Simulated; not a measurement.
# Hg4S4Cl4Ni4, PBE: a self-consistent calculation at fixed positions

Program: an electronic-structure code (development build), plane waves with its own PAW datasets. The cell is a known structure type with other elements put in, then strained and with its atoms displaced. It was generated, and needn't be a real material.

## Input

Lengths are in Å, energies in eV and positions fractional. Keys for the starting density, mixing and convergence are left out.

```yaml
crystal:
  lattice:
    - [9.553367, -0.207946, -0.146849]
    - [-0.186249, 8.651949, 0.026509]
    - [-0.06095, 0.012284, 3.952282]
  atoms:
    - { symbol: Hg, position: [0.258244, 0.714202, 0.49028] }
    - { symbol: Hg, position: [0.753011, 0.2842, 0.498316] }
    - { symbol: S, position: [0.00431, 0.725417, 0.48932] }
    - { symbol: S, position: [0.990362, 0.277347, 0.497859] }
    - { symbol: S, position: [0.503927, 0.278653, 0.49581] }
    - { symbol: S, position: [0.493007, 0.721744, 0.508193] }
    - { symbol: Hg, position: [0.508367, 0.500515, 0.509612] }
    - { symbol: Hg, position: [0.002234, 0.502862, 0.486892] }
    - { symbol: Cl, position: [0.242047, 0.053422, 0.982371] }
    - { symbol: Cl, position: [0.7452, 0.954747, 0.999363] }
    - { symbol: Cl, position: [0.24556, 0.473205, 0.991912] }
    - { symbol: Cl, position: [0.747313, 0.525737, 0.010791] }
    - { symbol: Ni, position: [0.079339, 0.29859, 0.006831] }
    - { symbol: Ni, position: [0.917397, 0.703054, 0.981576] }
    - { symbol: Ni, position: [0.582504, 0.698158, 0.019544] }
    - { symbol: Ni, position: [0.412785, 0.300627, 0.019621] }
kpoints:
  mp_grid: { grid: [2, 2, 5], shift: [0.0, 0.5, 0.0] }
magnetization:
  spin_polarized: false
scf:
  occupations: { method: fermi_dirac }
  lower_state_search: "off"
hamiltonian:
  pseudopotentials: { kind: paw }
  xc: pbe
basis:
  ecutwfc: 420
```

## Result

- Free energy: -86528.7737 eV per cell, -5408.0484 eV per atom (its zero depends on the PAW datasets)
- Energy extrapolated to zero smearing: -86528.4961 eV per cell
- Valence electrons: 204
- k-points at the start of the run: 10
- Spin: not polarised

Electrons near each atom are the smooth valence density's integral over a sphere (radii in Å: Hg 1.40, S 1.32, Cl 1.28, Ni 1.38). The spheres may overlap, only waves up to 11 Å⁻¹ are summed, and the values aren't ionic charges.

| Atom | Electrons |
|---|---|
| Hg 1 | 18.77 |
| Hg 2 | 18.77 |
| S 3 | 6.42 |
| S 4 | 6.42 |
| S 5 | 6.48 |
| S 6 | 6.52 |
| Hg 7 | 19.88 |
| Hg 8 | 19.81 |
| Cl 9 | 6.11 |
| Cl 10 | 6.11 |
| Cl 11 | 6.42 |
| Cl 12 | 6.41 |
| Ni 13 | 17.98 |
| Ni 14 | 17.93 |
| Ni 15 | 17.94 |
| Ni 16 | 17.91 |

Long-wave Fourier components of the smooth valence density, as its integral over the cell times exp(-iG·r), in electrons:

| h k l | d, Å | Re | Im |
|---|---|---|---|
| 1 0 0 | 9.543 | 0.03 | 0.71 |
| 0 1 0 | 8.646 | -70.4 | 0.02 |
| 1 -1 0 | 6.550 | 2.82 | 1.10 |
| 1 1 0 | 6.274 | -1.34 | -1.80 |
| 2 0 0 | 4.772 | 28.0 | 0.04 |
| 0 2 0 | 4.323 | -44.5 | -1.08 |
| 2 -1 0 | 4.256 | -35.9 | 0.15 |
| 2 1 0 | 4.103 | -36.1 | 2.09 |
| 1 -2 0 | 4.003 | -2.40 | 0.20 |
| 0 0 1 | 3.951 | 4.50 | -3.77 |
| 1 2 0 | 3.875 | 1.58 | 1.32 |
| 1 0 -1 | 3.691 | 2.06 | -2.49 |
| 1 0 1 | 3.611 | 0.05 | 0.99 |
| 0 1 1 | 3.600 | 17.2 | 1.41 |

This state isn't known to be the ground state.
